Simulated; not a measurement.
# Mn4C4O12, PBE +U: a self-consistent calculation at fixed positions

Program: an electronic-structure code (development build), plane waves with its own PAW datasets. The cell matches entry 2101387 of the Crystallography Open Database, at 0.963 times its volume per atom.

## Input

Lengths are in Å, energies in eV and positions fractional. Keys for the starting density, mixing and convergence are left out.

```yaml
crystal:
  lattice:
    - [2.35678891, 1.36069625, 5.14908753]
    - [-2.35678891, 1.36069625, 5.14908753]
    - [0.0, -5.44276525, 10.29817505]
  atoms:
    - { symbol: Mn, position: [0.0, 0.0, 0.0] }
    - { symbol: Mn, position: [0.0, 0.0, 0.5] }
    - { symbol: Mn, position: [0.5, 0.5, 0.25] }
    - { symbol: Mn, position: [0.5, 0.5, 0.75] }
    - { symbol: C, position: [0.25, 0.25, 0.125] }
    - { symbol: C, position: [0.25, 0.25, 0.625] }
    - { symbol: C, position: [0.75, 0.75, 0.375] }
    - { symbol: C, position: [0.75, 0.75, 0.875] }
    - { symbol: O, position: [0.5195, 0.9805, 0.125] }
    - { symbol: O, position: [0.5195, 0.9805, 0.625] }
    - { symbol: O, position: [0.25, 0.5195, 0.49025] }
    - { symbol: O, position: [0.25, 0.5195, 0.99025] }
    - { symbol: O, position: [0.9805, 0.25, 0.25975] }
    - { symbol: O, position: [0.9805, 0.25, 0.75975] }
    - { symbol: O, position: [0.4805, 0.0195, 0.375] }
    - { symbol: O, position: [0.4805, 0.0195, 0.875] }
    - { symbol: O, position: [0.75, 0.4805, 0.00975] }
    - { symbol: O, position: [0.75, 0.4805, 0.50975] }
    - { symbol: O, position: [0.0195, 0.75, 0.24025] }
    - { symbol: O, position: [0.0195, 0.75, 0.74025] }
kpoints:
  mp_grid: { grid: [5, 5, 3], shift: [0.5, 0.5, 0.0] }
magnetization:
  spin_polarized: true
scf:
  occupations: { method: fermi_dirac }
hamiltonian:
  pseudopotentials: { kind: paw }
  xc: pbe
  hubbard:
    projectors: all-electron-ortho-atomic
    sites: [{ species: Mn, l: d, u: 5.8, j: 0.81 }]
basis:
  ecutwfc: 420
```

## Result

- Free energy: -23403.9815 eV per cell, -1170.1991 eV per atom (its zero depends on the PAW datasets)
- Energy extrapolated to zero smearing: -23403.9815 eV per cell
- Valence electrons: 148
- k-points at the start of the run: 38 (the crystal's symmetry wasn't imposed)
- Spin: collinear
- Total spin moment of the cell: about 0.0 μB

Electrons near each atom are the smooth valence density's integral over a sphere (radii in Å: Mn 1.40, C 1.06, O 0.95). The spheres may overlap, only waves up to 11 Å⁻¹ are summed, and the values aren't ionic charges. The spin moments are the program's own, from other spheres that don't overlap.

| Atom | Electrons | Spin moment, μB |
|---|---|---|
| Mn 1 | 14.11 | 4.26 |
| Mn 2 | 14.11 | 4.26 |
| Mn 3 | 14.11 | -4.26 |
| Mn 4 | 14.11 | -4.26 |
| C 5 | 6.17 | 0.00 |
| C 6 | 6.17 | 0.00 |
| C 7 | 6.17 | 0.00 |
| C 8 | 6.17 | 0.00 |
| O 9 | 6.03 | 0.00 |
| O 10 | 6.03 | 0.00 |
| O 11 | 6.03 | 0.00 |
| O 12 | 6.03 | 0.00 |
| O 13 | 6.03 | 0.00 |
| O 14 | 6.03 | 0.00 |
| O 15 | 6.03 | 0.00 |
| O 16 | 6.03 | 0.00 |
| O 17 | 6.03 | 0.00 |
| O 18 | 6.03 | 0.00 |
| O 19 | 6.03 | 0.00 |
| O 20 | 6.03 | 0.00 |

Long-wave Fourier components of the smooth valence density, as its integral over the cell times exp(-iG·r), in electrons:

| h k l | d, Å | Re | Im |
|---|---|---|---|
| 1 1 0 | 3.609 | 20.8 | 0.00 |
| 0 1 2 | 3.609 | 20.8 | 0.00 |
| 1 0 2 | 3.609 | 20.8 | 0.00 |
| 1 2 2 | 2.805 | 59.9 | 0.00 |
| 2 1 2 | 2.805 | 59.9 | 0.00 |
| 1 1 4 | 2.805 | 59.9 | 0.00 |
| 2 2 4 | 2.575 | -17.6 | 0.00 |
| 1 0 -2 | 2.357 | 22.9 | 0.00 |
| 0 1 -2 | 2.357 | 22.9 | 0.00 |
| 1 -1 0 | 2.357 | 22.9 | 0.00 |
| 1 2 0 | 2.143 | -29.7 | 0.00 |
| 2 1 0 | 2.143 | 29.7 | 0.00 |
| 0 2 2 | 2.143 | 29.7 | 0.00 |
| 2 0 2 | 2.143 | -29.7 | 0.00 |

This state isn't known to be the ground state.
